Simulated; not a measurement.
# B2Fe2O6, PBE +U: a self-consistent calculation at fixed positions

Program: an electronic-structure code (development build), plane waves with its own PAW datasets. The cell matches entry 1511131 of the Crystallography Open Database, at 1.023 times its volume per atom.

## Input

Lengths are in Å, energies in eV and positions fractional. Keys for the starting density, mixing and convergence are left out.

```yaml
crystal:
  lattice:
    - [2.33087517, 1.34573022, 4.8683346]
    - [-2.33087517, 1.34573022, 4.8683346]
    - [0.0, -2.69146045, 4.8683346]
  atoms:
    - { symbol: B, position: [0.25, 0.25, 0.25] }
    - { symbol: B, position: [0.75, 0.75, 0.75] }
    - { symbol: Fe, position: [0.0, 0.0, 0.0] }
    - { symbol: Fe, position: [0.5, 0.5, 0.5] }
    - { symbol: O, position: [0.5481, 0.9519, 0.25] }
    - { symbol: O, position: [0.25, 0.5481, 0.9519] }
    - { symbol: O, position: [0.9519, 0.25, 0.5481] }
    - { symbol: O, position: [0.4519, 0.0481, 0.75] }
    - { symbol: O, position: [0.75, 0.4519, 0.0481] }
    - { symbol: O, position: [0.0481, 0.75, 0.4519] }
  symmetry: { detect: false, time_reversal: true }
kpoints:
  mp_grid: { grid: [5, 5, 5], shift: [0.5, 0.5, 0.5] }
magnetization:
  spin_polarized: true
scf:
  occupations: { method: fermi_dirac }
  lower_state_search: "off"
hamiltonian:
  pseudopotentials: { kind: paw }
  xc: pbe
  hubbard:
    projectors: all-electron-ortho-atomic
    sites: [{ species: Fe, l: d, u_eff: 3.25 }]
basis:
  ecutwfc: 420
```

## Result

- Free energy: -12677.9392 eV per cell, -1267.7939 eV per atom (its zero depends on the PAW datasets)
- Energy extrapolated to zero smearing: -12677.9392 eV per cell
- Valence electrons: 74
- k-points at the start of the run: 63
- Spin: collinear
- Total spin moment of the cell: about 0.0 μB

Electrons near each atom are the smooth valence density's integral over a sphere (radii in Å: B 1.15, Fe 1.40, O 0.95). The spheres may overlap, only waves up to 11 Å⁻¹ are summed, and the values aren't ionic charges. The spin moments are the program's own, from other spheres that don't overlap.

| Atom | Electrons | Spin moment, μB |
|---|---|---|
| B 1 | 5.15 | 0.00 |
| B 2 | 5.15 | 0.00 |
| Fe 3 | 15.51 | -3.93 |
| Fe 4 | 15.51 | 3.93 |
| O 5 | 5.89 | 0.00 |
| O 6 | 5.89 | 0.00 |
| O 7 | 5.89 | 0.00 |
| O 8 | 5.89 | 0.00 |
| O 9 | 5.89 | 0.00 |
| O 10 | 5.89 | 0.00 |

Long-wave Fourier components of the smooth valence density, as its integral over the cell times exp(-iG·r), in electrons:

| h k l | d, Å | Re | Im |
|---|---|---|---|
| 0 1 1 | 3.533 | 17.2 | 0.00 |
| 1 0 1 | 3.533 | 17.2 | 0.00 |
| 1 1 0 | 3.533 | 17.2 | 0.00 |
| 2 1 1 | 2.708 | 26.3 | 0.00 |
| 1 2 1 | 2.708 | 26.3 | 0.00 |
| 1 1 2 | 2.708 | 26.3 | 0.00 |
| 2 2 2 | 2.434 | -5.14 | 0.00 |
| 1 -1 0 | 2.331 | 9.93 | 0.00 |
| 1 0 -1 | 2.331 | 9.93 | 0.00 |
| 0 1 -1 | 2.331 | 9.93 | 0.00 |
| 2 0 1 | 2.102 | -16.2 | 0.00 |
| 0 2 1 | 2.102 | 16.2 | 0.00 |
| 0 1 2 | 2.102 | -16.2 | 0.00 |
| 1 0 2 | 2.102 | 16.2 | 0.00 |

This state isn't known to be the ground state.
